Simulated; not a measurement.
# Er2P2O8, PBE: a self-consistent calculation at fixed positions

Program: an electronic-structure code (development build), plane waves with its own PAW datasets. The cell is a slab in vacuum. It was generated, and needn't be a real material.

## Input

Lengths are in Å, energies in eV and positions fractional. Keys for the starting density, mixing and convergence are left out.

```yaml
crystal:
  lattice:
    - [5.500385, 0.0, 0.0]
    - [-1.568241, -5.296409, 0.0]
    - [0.0, 0.0, 17.205086]
  atoms:
    - { symbol: Er, position: [0.807395, 0.706682, 0.030118] }
    - { symbol: Er, position: [0.664396, 0.925709, 0.228536] }
    - { symbol: P, position: [0.415476, 0.10415, 0.103837] }
    - { symbol: P, position: [0.056416, 0.515783, 0.158924] }
    - { symbol: O, position: [0.144923, 0.995559, 0.051747] }
    - { symbol: O, position: [0.854474, 0.667123, 0.160383] }
    - { symbol: O, position: [0.543191, 0.334928, 0.063076] }
    - { symbol: O, position: [0.064798, 0.464982, 0.072243] }
    - { symbol: O, position: [0.27419, 0.61015, 0.199216] }
    - { symbol: O, position: [0.408261, 0.141685, 0.18566] }
    - { symbol: O, position: [0.948103, 0.277003, 0.20071] }
    - { symbol: O, position: [0.584485, 0.923369, 0.09365] }
kpoints:
  mp_grid: { grid: [4, 4, 1], shift: [0.5, 0.5, 0.0] }
magnetization:
  spin_polarized: false
scf:
  occupations: { method: fermi_dirac }
  lower_state_search: "off"
hamiltonian:
  pseudopotentials: { kind: paw }
  xc: pbe
basis:
  ecutwfc: 420
```

## Result

- Free energy: -30228.5932 eV per cell, -2519.0494 eV per atom (its zero depends on the PAW datasets)
- Energy extrapolated to zero smearing: -30227.9561 eV per cell
- Valence electrons: 102
- k-points at the start of the run: 8
- Spin: not polarised

Electrons near each atom are the smooth valence density's integral over a sphere (radii in Å: Er 1.40, P 1.39, O 0.95). The spheres may overlap, only waves up to 11 Å⁻¹ are summed, and the values aren't ionic charges.

| Atom | Electrons |
|---|---|
| Er 1 | 20.12 |
| Er 2 | 20.04 |
| P 3 | 10.19 |
| P 4 | 11.26 |
| O 5 | 5.73 |
| O 6 | 5.90 |
| O 7 | 5.99 |
| O 8 | 5.87 |
| O 9 | 6.10 |
| O 10 | 6.02 |
| O 11 | 5.98 |
| O 12 | 5.91 |

Long-wave Fourier components of the smooth valence density, as its integral over the cell times exp(-iG·r), in electrons:

| h k l | d, Å | Re | Im |
|---|---|---|---|
| 0 0 1 | 17.205 | 61.4 | -64.6 |
| 0 0 2 | 8.602 | -2.76 | -55.7 |
| 0 0 3 | 5.735 | -11.1 | -9.64 |
| 0 1 0 | 5.296 | 8.50 | 19.5 |
| 1 0 0 | 5.274 | -1.10 | 25.5 |
| 0 1 1 | 5.062 | 5.73 | 3.09 |
| 0 1 -1 | 5.062 | -10.0 | 25.0 |
| 1 0 1 | 5.043 | 18.7 | 20.3 |
| 1 0 -1 | 5.043 | -9.34 | 8.78 |
| 0 1 2 | 4.510 | -8.44 | 6.40 |
| 0 1 -2 | 4.510 | -19.4 | 7.74 |
| 1 0 2 | 4.496 | 18.1 | 1.15 |
| 1 0 -2 | 4.496 | 4.22 | 1.18 |
| 1 -1 0 | 4.416 | 2.62 | 2.49 |

This state isn't known to be the ground state.
